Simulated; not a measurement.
# CuF3Rb, PBE +U: a self-consistent calculation at fixed positions

Program: an electronic-structure code (development build), plane waves with its own PAW datasets. The cell is a known structure type with other elements put in, at an estimated volume. It was generated, and needn't be a real material.

## Input

Lengths are in Å, energies in eV and positions fractional. Keys for the starting density, mixing and convergence are left out.

```yaml
crystal:
  lattice:
    - [4.02899964, 0.0, 0.0]
    - [0.0, 4.02899964, 0.0]
    - [0.0, 0.0, 4.02899964]
  atoms:
    - { symbol: Cu, position: [0.0, 0.0, 0.0], spin: 1.0 }
    - { symbol: F, position: [0.5, 0.0, 0.0] }
    - { symbol: F, position: [0.0, 0.5, 0.0] }
    - { symbol: F, position: [0.0, 0.0, 0.5] }
    - { symbol: Rb, position: [0.5, 0.5, 0.5] }
kpoints:
  mp_grid: { grid: [5, 5, 5], shift: [0.5, 0.5, 0.5] }
magnetization:
  spin_polarized: true
scf:
  occupations: { method: fermi_dirac }
hamiltonian:
  pseudopotentials: { kind: paw }
  xc: pbe
  hubbard:
    projectors: all-electron-ortho-atomic
    sites: [{ species: Cu, l: d, u_eff: 4.52 }]
basis:
  ecutwfc: 420
```

## Result

- Free energy: -12318.4058 eV per cell, -2463.6812 eV per atom (its zero depends on the PAW datasets)
- Energy extrapolated to zero smearing: -12318.3974 eV per cell
- Valence electrons: 49
- k-points at the start of the run: 63 (the crystal's symmetry wasn't imposed)
- Spin: collinear
- Total spin moment of the cell: about 1.0 μB

Electrons near each atom are the smooth valence density's integral over a sphere (radii in Å: Cu 1.40, F 0.96, Rb 1.40). The spheres may overlap, only waves up to 11 Å⁻¹ are summed, and the values aren't ionic charges. The spin moments are the program's own, from other spheres that don't overlap.

| Atom | Electrons | Spin moment, μB |
|---|---|---|
| Cu 1 | 18.67 | 0.78 |
| F 2 | 6.75 | 0.03 |
| F 3 | 6.73 | 0.08 |
| F 4 | 6.73 | 0.08 |
| Rb 5 | 7.45 | 0.00 |

Eigenvalues of the Hubbard occupation matrices (spin up; spin down):

- Cu 1 3d: 0.99 0.99 1.00 1.00 1.00; 0.27 0.95 1.00 1.00 1.00

Long-wave Fourier components of the smooth valence density, as its integral over the cell times exp(-iG·r), in electrons:

| h k l | d, Å | Re | Im |
|---|---|---|---|
| 0 0 1 | 4.029 | 16.5 | 0.00 |
| 0 1 0 | 4.029 | 16.5 | 0.00 |
| 1 0 0 | 4.029 | 16.4 | 0.00 |
| 0 1 1 | 2.849 | 12.6 | 0.00 |
| 0 1 -1 | 2.849 | 12.6 | 0.00 |
| 1 0 1 | 2.849 | 12.6 | 0.00 |
| 1 0 -1 | 2.849 | 12.6 | 0.00 |
| 1 1 0 | 2.849 | 12.6 | 0.00 |
| 1 -1 0 | 2.849 | 12.6 | 0.00 |
| 1 1 1 | 2.326 | -3.98 | 0.00 |
| 1 1 -1 | 2.326 | -3.98 | 0.00 |
| 1 -1 1 | 2.326 | -3.98 | 0.00 |
| 1 -1 -1 | 2.326 | -3.98 | 0.00 |
| 0 0 2 | 2.014 | 25.4 | 0.00 |

This state isn't known to be the ground state.
